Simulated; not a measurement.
# Ru4Pd4, PBE with spin-orbit coupling: a self-consistent calculation at fixed positions

Program: an electronic-structure code (development build), plane waves with its own PAW datasets. The cell is a known structure type with other elements put in, at an estimated volume. It was generated, and needn't be a real material.

## Input

Lengths are in Å, energies in eV and positions fractional. Keys for the starting density, mixing and convergence are left out.

```yaml
crystal:
  lattice:
    - [1.828154, 3.166458, 0.0]
    - [-1.828155, 3.166458, 4.694838]
    - [3.656309, 0.0, 4.694838]
  atoms:
    - { symbol: Ru, position: [0.0, 0.0, 0.0], spin: 2, spin_axis: [0.61444, 0.0, 0.78896] }
    - { symbol: Ru, position: [0.5, 0.5, 0.5], spin: 2, spin_axis: [0.61444, 0.0, 0.78896] }
    - { symbol: Ru, position: [0.25, 0.75, 0.75], spin: 2, spin_axis: [0.61444, 0.0, 0.78896] }
    - { symbol: Ru, position: [0.75, 0.25, 0.25], spin: 2, spin_axis: [0.61444, 0.0, 0.78896] }
    - { symbol: Pd, position: [0.375, 0.2917, 0.9583], spin: 1, spin_axis: [0.61444, 0.0, 0.78896] }
    - { symbol: Pd, position: [0.875, 0.7917, 0.4583], spin: 1, spin_axis: [0.61444, 0.0, 0.78896] }
    - { symbol: Pd, position: [0.12495, 0.20835, 0.54165], spin: 1, spin_axis: [0.61444, 0.0, 0.78896] }
    - { symbol: Pd, position: [0.62495, 0.70835, 0.04165], spin: 1, spin_axis: [0.61444, 0.0, 0.78896] }
kpoints:
  mp_grid: { grid: [5, 4, 4], shift: [0.0, 0.5, 0.5] }
magnetization:
  noncollinear: true
  spin_orbit: true
scf:
  occupations: { method: fermi_dirac }
hamiltonian:
  pseudopotentials: { kind: paw_fr }
  xc: pbe
basis:
  ecutwfc: 420
```

## Result

- Free energy: -51409.4662 eV per cell, -6426.1833 eV per atom (its zero depends on the PAW datasets)
- Energy extrapolated to zero smearing: -51409.2973 eV per cell
- Valence electrons: 136
- k-points at the start of the run: 80
- Spin: spinor wavefunctions, with every site's spin moment under 0.01 μB

Electrons near each atom are the smooth valence density's integral over a sphere (radii in Å: Ru 1.40, Pd 1.40). The spheres may overlap, only waves up to 11 Å⁻¹ are summed, and the values aren't ionic charges.

| Atom | Electrons |
|---|---|
| Ru 1 | 16.04 |
| Ru 2 | 16.04 |
| Ru 3 | 16.04 |
| Ru 4 | 16.04 |
| Pd 5 | 18.01 |
| Pd 6 | 18.01 |
| Pd 7 | 18.01 |
| Pd 8 | 18.01 |

Long-wave Fourier components of the smooth valence density, as its integral over the cell times exp(-iG·r), in electrons:

| h k l | d, Å | Re | Im |
|---|---|---|---|
| 1 1 0 | 3.167 | 16.2 | 0.00 |
| 0 1 -1 | 3.167 | 16.2 | 0.01 |
| 1 0 1 | 3.167 | 16.2 | -0.01 |
| 1 0 -1 | 2.625 | -35.7 | 0.00 |
| 1 2 1 | 2.625 | 35.7 | 0.00 |
| 0 0 2 | 2.625 | 35.6 | 0.01 |
| 0 2 0 | 2.625 | -35.6 | 0.01 |
| 1 1 2 | 2.625 | -35.6 | -0.01 |
| 1 -1 0 | 2.625 | 35.6 | 0.01 |
| 0 2 2 | 2.347 | -7.09 | 0.00 |
| 1 3 2 | 1.886 | 34.2 | 0.00 |
| 1 -1 -2 | 1.886 | 34.2 | 0.00 |
| 0 3 1 | 1.886 | 34.2 | 0.00 |
| 0 1 3 | 1.886 | 34.2 | 0.00 |

This state isn't known to be the ground state.
